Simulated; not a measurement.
# Mn4Ge4Y4, PBE: a self-consistent calculation at fixed positions

Program: an electronic-structure code (development build), plane waves with its own PAW datasets. The cell is disordered. It was generated, and needn't be a real material.

## Input

Lengths are in Å, energies in eV and positions fractional. Keys for the starting density, mixing and convergence are left out.

```yaml
crystal:
  lattice:
    - [7.20679, -0.02311, 0.441959]
    - [-0.179217, 5.148456, 0.219988]
    - [-1.611659, -1.219127, 7.11072]
  atoms:
    - { symbol: Mn, position: [0.935608, 0.94615, 0.968226] }
    - { symbol: Mn, position: [0.785019, 0.851756, 0.602091] }
    - { symbol: Mn, position: [0.244488, 0.268705, 0.066833] }
    - { symbol: Mn, position: [0.392845, 0.089095, 0.378562] }
    - { symbol: Ge, position: [0.249338, 0.76804, 0.09792] }
    - { symbol: Ge, position: [0.820057, 0.319292, 0.786677] }
    - { symbol: Ge, position: [0.085932, 0.892324, 0.458272] }
    - { symbol: Ge, position: [0.339469, 0.581396, 0.395897] }
    - { symbol: "Y", position: [0.784403, 0.315873, 0.394808] }
    - { symbol: "Y", position: [0.463077, 0.05077, 0.779409] }
    - { symbol: "Y", position: [0.614831, 0.606068, 0.038575] }
    - { symbol: "Y", position: [0.173912, 0.525758, 0.720463] }
kpoints:
  mp_grid: { grid: [3, 4, 3], shift: [0.5, 0.5, 0.0] }
magnetization:
  spin_polarized: false
scf:
  occupations: { method: fermi_dirac }
  lower_state_search: "off"
hamiltonian:
  pseudopotentials: { kind: paw }
  xc: pbe
basis:
  ecutwfc: 420
```

## Result

- Free energy: -48165.0508 eV per cell, -4013.7542 eV per atom (its zero depends on the PAW datasets)
- Energy extrapolated to zero smearing: -48164.6880 eV per cell
- Valence electrons: 160
- k-points at the start of the run: 18
- Spin: not polarised

Electrons near each atom are the smooth valence density's integral over a sphere (radii in Å: Mn 1.40, Ge 1.40, Y 1.40). The spheres may overlap, only waves up to 11 Å⁻¹ are summed, and the values aren't ionic charges.

| Atom | Electrons |
|---|---|
| Mn 1 | 14.21 |
| Mn 2 | 14.24 |
| Mn 3 | 14.34 |
| Mn 4 | 14.42 |
| Ge 5 | 13.16 |
| Ge 6 | 13.01 |
| Ge 7 | 12.93 |
| Ge 8 | 13.03 |
| Y 9 | 8.87 |
| Y 10 | 8.95 |
| Y 11 | 8.91 |
| Y 12 | 8.96 |

Long-wave Fourier components of the smooth valence density, as the integral over the cell of the density times exp(-iG·r), in electrons:

| h k l | d, Å | Re | Im |
|---|---|---|---|
| 0 0 1 | 7.244 | -2.36 | 0.25 |
| 1 0 0 | 7.119 | 5.35 | -17.5 |
| 1 0 -1 | 5.551 | 34.3 | -18.4 |
| 0 1 0 | 5.114 | 14.9 | 5.68 |
| 1 0 1 | 4.707 | -25.4 | 8.75 |
| 0 1 -1 | 4.444 | -8.64 | -7.05 |
| 1 -1 0 | 4.265 | 3.12 | -4.31 |
| 1 1 0 | 4.050 | 13.8 | 10.6 |
| 0 1 1 | 3.954 | -1.03 | -4.93 |
| 1 1 -1 | 3.862 | 8.17 | -0.15 |
| 1 -1 1 | 3.683 | 2.52 | -0.03 |
| 1 -1 -1 | 3.668 | 21.1 | 11.7 |
| 0 0 2 | 3.622 | 23.6 | 9.95 |
| 2 0 0 | 3.559 | -31.0 | 25.9 |

This state isn't known to be the ground state. Spin polarisation was switched off, and a magnetic state may lie much lower.
